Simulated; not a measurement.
# Ba2Pb2, PBE: a self-consistent calculation at fixed positions

Program: an electronic-structure code (development build), plane waves with its own PAW datasets. The cell is a known structure type with other elements put in, at an estimated volume. It was generated, and needn't be a real material.

## Input

Lengths are in Å, energies in eV and positions fractional. Keys for the starting density, mixing and convergence are left out.

```yaml
crystal:
  lattice:
    - [5.437559, 0.0, 0.0]
    - [2.71878, -6.420341, 0.0]
    - [0.0, 0.0, -4.622517]
  atoms:
    - { symbol: Ba, position: [0.14, 0.72, 0.75] }
    - { symbol: Ba, position: [0.86, 0.28, 0.25] }
    - { symbol: Pb, position: [0.436, 0.128, 0.75] }
    - { symbol: Pb, position: [0.564, 0.872, 0.25] }
kpoints:
  mp_grid: { grid: [4, 3, 4], shift: [0.5, 0.0, 0.0] }
magnetization:
  spin_polarized: false
scf:
  occupations: { method: fermi_dirac, width: 0.0892 }
  lower_state_search: "off"
hamiltonian:
  pseudopotentials: { kind: paw }
  xc: pbe
basis:
  ecutwfc: 420
```

## Result

- Free energy: -35713.8479 eV per cell, -8928.4620 eV per atom (its zero depends on the PAW datasets)
- Energy extrapolated to zero smearing: -35713.8241 eV per cell
- Valence electrons: 48
- k-points at the start of the run: 18
- Spin: not polarised

Electrons near each atom are the smooth valence density's integral over a sphere (radii in Å: Ba 1.40, Pb 1.40). The spheres may overlap, only waves up to 11 Å⁻¹ are summed, and the values aren't ionic charges.

| Atom | Electrons |
|---|---|
| Ba 1 | 7.36 |
| Ba 2 | 7.36 |
| Pb 3 | 12.19 |
| Pb 4 | 12.19 |

Long-wave Fourier components of the smooth valence density, as its integral over the cell times exp(-iG·r), in electrons:

| h k l | d, Å | Re | Im |
|---|---|---|---|
| 0 1 0 | 6.420 | 14.0 | 0.00 |
| 1 0 0 | 5.007 | -12.0 | 0.00 |
| 1 1 0 | 5.007 | -12.0 | 0.00 |
| 0 1 1 | 3.751 | 4.07 | 0.00 |
| 0 1 -1 | 3.751 | -4.07 | 0.00 |
| 1 0 1 | 3.397 | 13.1 | 0.00 |
| 1 0 -1 | 3.397 | -13.1 | 0.00 |
| 1 1 1 | 3.397 | -13.1 | 0.00 |
| 1 1 -1 | 3.397 | 13.1 | 0.00 |
| 1 2 0 | 3.363 | -13.1 | 0.00 |
| 1 -1 0 | 3.363 | -13.1 | 0.00 |
| 0 2 0 | 3.210 | -7.99 | 0.00 |
| 1 2 1 | 2.720 | -15.1 | 0.00 |
| 1 2 -1 | 2.720 | 15.1 | 0.00 |

This state isn't known to be the ground state.
